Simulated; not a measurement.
# COH4, PBE: a self-consistent calculation at fixed positions

Program: an electronic-structure code (development build), plane waves with its own PAW datasets. The system is an isolated atom, molecule or cluster in a periodic box.

## Input

Lengths are in Å, energies in eV and positions fractional. Keys for the starting density, mixing and convergence are left out.

```yaml
crystal:
  lattice:
    - [13.629065, 0.0, 0.0]
    - [0.0, 12.779002, 0.0]
    - [0.0, 0.0, 12.831222]
  atoms:
    - { symbol: C, position: [0.536548975, 0.514716372, 0.505501773] }
    - { symbol: O, position: [0.465745896, 0.568939159, 0.565929351] }
    - { symbol: H, position: [0.595825017, 0.553124748, 0.510701629] }
    - { symbol: H, position: [0.529473995, 0.431060841, 0.514851496] }
    - { symbol: H, position: [0.509893297, 0.529693911, 0.429306531] }
    - { symbol: H, position: [0.404174983, 0.525480954, 0.570693469] }
kpoints:
  mp_grid: { grid: [1, 1, 1], shift: [0.0, 0.0, 0.0] }
magnetization:
  spin_polarized: false
scf:
  occupations: { method: fermi_dirac }
  lower_state_search: "off"
hamiltonian:
  pseudopotentials: { kind: paw }
  xc: pbe
basis:
  ecutwfc: 420
```

## Result

- Free energy: -881.0587 eV per cell, -146.8431 eV per atom (its zero depends on the PAW datasets)
- Energy extrapolated to zero smearing: -881.0587 eV per cell
- Valence electrons: 14
- k-points at the start of the run: 1
- Spin: not polarised

Electrons near each atom are the smooth valence density's integral over a sphere (radii in Å: C 1.06, O 0.95, H 0.66). The spheres may overlap, only waves up to 11 Å⁻¹ are summed, and the values aren't ionic charges.

| Atom | Electrons |
|---|---|
| C 1 | 4.97 |
| O 2 | 5.93 |
| H 3 | 1.08 |
| H 4 | 0.89 |
| H 5 | 0.94 |
| H 6 | 0.96 |

Long-wave Fourier components of the smooth valence density, as its integral over the cell times exp(-iG·r), in electrons:

| h k l | d, Å | Re | Im |
|---|---|---|---|
| 1 0 0 | 13.629 | -13.2 | -0.11 |
| 0 0 1 | 12.831 | -12.9 | 2.72 |
| 0 1 0 | 12.779 | -12.9 | 3.20 |
| 1 0 1 | 9.342 | 12.8 | -2.57 |
| 1 0 -1 | 9.342 | 11.5 | 2.52 |
| 1 1 0 | 9.322 | 12.6 | -2.98 |
| 1 -1 0 | 9.322 | 11.7 | 3.04 |
| 0 1 1 | 9.055 | 10.9 | -5.30 |
| 0 1 -1 | 9.055 | 13.0 | -0.46 |
| 1 1 1 | 7.542 | -11.2 | 5.31 |
| 1 1 -1 | 7.542 | -12.0 | 0.28 |
| 1 -1 1 | 7.542 | -12.4 | -0.60 |
| 1 -1 -1 | 7.542 | -9.24 | -4.62 |
| 2 0 0 | 6.814 | 10.9 | 0.29 |

This state isn't known to be the ground state.
